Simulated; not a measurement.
# Ni4S4Tl2, PBE: a self-consistent calculation at fixed positions

Program: an electronic-structure code (development build), plane waves with its own PAW datasets. The cell is a slab in vacuum. It was generated, and needn't be a real material.

## Input

Lengths are in Å, energies in eV and positions fractional. Keys for the starting density, mixing and convergence are left out.

```yaml
crystal:
  lattice:
    - [3.956655, 0.0, 0.0]
    - [1.954, -6.855531, 0.0]
    - [0.0, 0.0, 15.714329]
  atoms:
    - { symbol: Ni, position: [0.187556, 0.61881, 0.150931] }
    - { symbol: Ni, position: [0.117906, 0.804724, 0.387645] }
    - { symbol: Ni, position: [0.739889, 0.524803, 0.030263] }
    - { symbol: Ni, position: [0.648865, 0.709636, 0.269008] }
    - { symbol: S, position: [0.343756, 0.318134, 0.056149] }
    - { symbol: S, position: [0.254109, 0.518071, 0.293576] }
    - { symbol: S, position: [0.583033, 0.822319, 0.123073] }
    - { symbol: S, position: [0.511648, 0.001227, 0.36231] }
    - { symbol: Tl, position: [0.931221, 0.167435, 0.206738] }
    - { symbol: Tl, position: [0.816578, 0.355549, 0.446986] }
kpoints:
  mp_grid: { grid: [5, 3, 1], shift: [0.5, 0.5, 0.0] }
magnetization:
  spin_polarized: false
scf:
  occupations: { method: fermi_dirac }
  lower_state_search: "off"
hamiltonian:
  pseudopotentials: { kind: paw }
  xc: pbe
basis:
  ecutwfc: 420
```

## Result

- Free energy: -49854.7360 eV per cell, -4985.4736 eV per atom (its zero depends on the PAW datasets)
- Energy extrapolated to zero smearing: -49854.4786 eV per cell
- Valence electrons: 122
- k-points at the start of the run: 8
- Spin: not polarised

Electrons near each atom are the smooth valence density's integral over a sphere (radii in Å: Ni 1.38, S 1.32, Tl 1.40). The spheres may overlap, only waves up to 11 Å⁻¹ are summed, and the values aren't ionic charges.

| Atom | Electrons |
|---|---|
| Ni 1 | 17.37 |
| Ni 2 | 17.25 |
| Ni 3 | 17.13 |
| Ni 4 | 17.43 |
| S 5 | 5.13 |
| S 6 | 5.28 |
| S 7 | 5.20 |
| S 8 | 5.19 |
| Tl 9 | 11.15 |
| Tl 10 | 11.12 |

Long-wave Fourier components of the smooth valence density, as its integral over the cell times exp(-iG·r), in electrons:

| h k l | d, Å | Re | Im |
|---|---|---|---|
| 0 0 1 | 15.714 | 8.00 | -79.5 |
| 0 0 2 | 7.857 | -5.55 | -1.10 |
| 0 1 0 | 6.856 | -28.7 | 28.2 |
| 0 1 1 | 6.284 | 4.42 | 10.2 |
| 0 1 -1 | 6.284 | -47.7 | -11.2 |
| 0 0 3 | 5.238 | 5.72 | -20.4 |
| 0 1 2 | 5.166 | -19.4 | 0.34 |
| 0 1 -2 | 5.166 | -7.78 | -32.8 |
| 0 1 3 | 4.162 | -0.96 | 17.2 |
| 0 1 -3 | 4.162 | -3.60 | 3.74 |
| 0 0 4 | 3.929 | -0.84 | 4.42 |
| 1 0 0 | 3.805 | 9.26 | 9.77 |
| 1 1 0 | 3.798 | 10.5 | -13.0 |
| 1 0 1 | 3.698 | -7.72 | 0.04 |

This state isn't known to be the ground state.
